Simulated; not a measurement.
# WBa2, PBE: a self-consistent calculation at fixed positions

Program: an electronic-structure code (development build), plane waves with its own PAW datasets. The cell is a known structure type with other elements put in, then strained and with its atoms displaced. It was generated, and needn't be a real material.

## Input

Lengths are in Å, energies in eV and positions fractional. Keys for the starting density, mixing and convergence are left out.

```yaml
crystal:
  lattice:
    - [-0.001367, 4.078568, -1.4e-05]
    - [4.076309, -0.001367, -0.001439]
    - [2.040031, 2.038626, -7.252455]
  atoms:
    - { symbol: W, position: [0.008414, 0.007597, 0.986353] }
    - { symbol: Ba, position: [0.397261, 0.397123, 0.254601] }
    - { symbol: Ba, position: [0.640317, 0.648072, 0.711152] }
kpoints:
  mp_grid: { grid: [5, 5, 3], shift: [0.0, 0.5, 0.5] }
magnetization:
  spin_polarized: false
scf:
  occupations: { method: fermi_dirac }
  lower_state_search: "off"
hamiltonian:
  pseudopotentials: { kind: paw }
  xc: pbe
basis:
  ecutwfc: 420
```

## Result

- Free energy: -22279.7314 eV per cell, -7426.5771 eV per atom (its zero depends on the PAW datasets)
- Energy extrapolated to zero smearing: -22279.6166 eV per cell
- Valence electrons: 34
- k-points at the start of the run: 38
- Spin: not polarised

Electrons near each atom are the smooth valence density's integral over a sphere (radii in Å: W 1.40, Ba 1.40). The spheres may overlap, only waves up to 11 Å⁻¹ are summed, and the values aren't ionic charges.

| Atom | Electrons |
|---|---|
| W 1 | 12.01 |
| Ba 2 | 7.41 |
| Ba 3 | 7.40 |

Long-wave Fourier components of the smooth valence density, as its integral over the cell times exp(-iG·r), in electrons:

| h k l | d, Å | Re | Im |
|---|---|---|---|
| 0 0 1 | 7.252 | 10.4 | 0.84 |
| 1 0 1 | 3.926 | 3.42 | 0.37 |
| 1 0 0 | 3.926 | 2.10 | 0.37 |
| 0 1 1 | 3.925 | 3.23 | 0.57 |
| 0 1 0 | 3.924 | 2.31 | 0.56 |
| 0 0 2 | 3.626 | -0.12 | -0.41 |
| 0 1 2 | 3.118 | 13.8 | 1.40 |
| 1 0 2 | 3.117 | 13.9 | 1.52 |
| 1 0 -1 | 3.117 | 13.0 | -2.30 |
| 0 1 -1 | 3.115 | 13.1 | -2.42 |
| 1 -1 0 | 2.884 | 13.3 | 0.12 |
| 1 1 1 | 2.882 | 13.1 | -1.05 |
| 1 -1 -1 | 2.680 | 5.52 | -0.51 |
| 1 -1 1 | 2.679 | 5.27 | 0.38 |

This state isn't known to be the ground state.
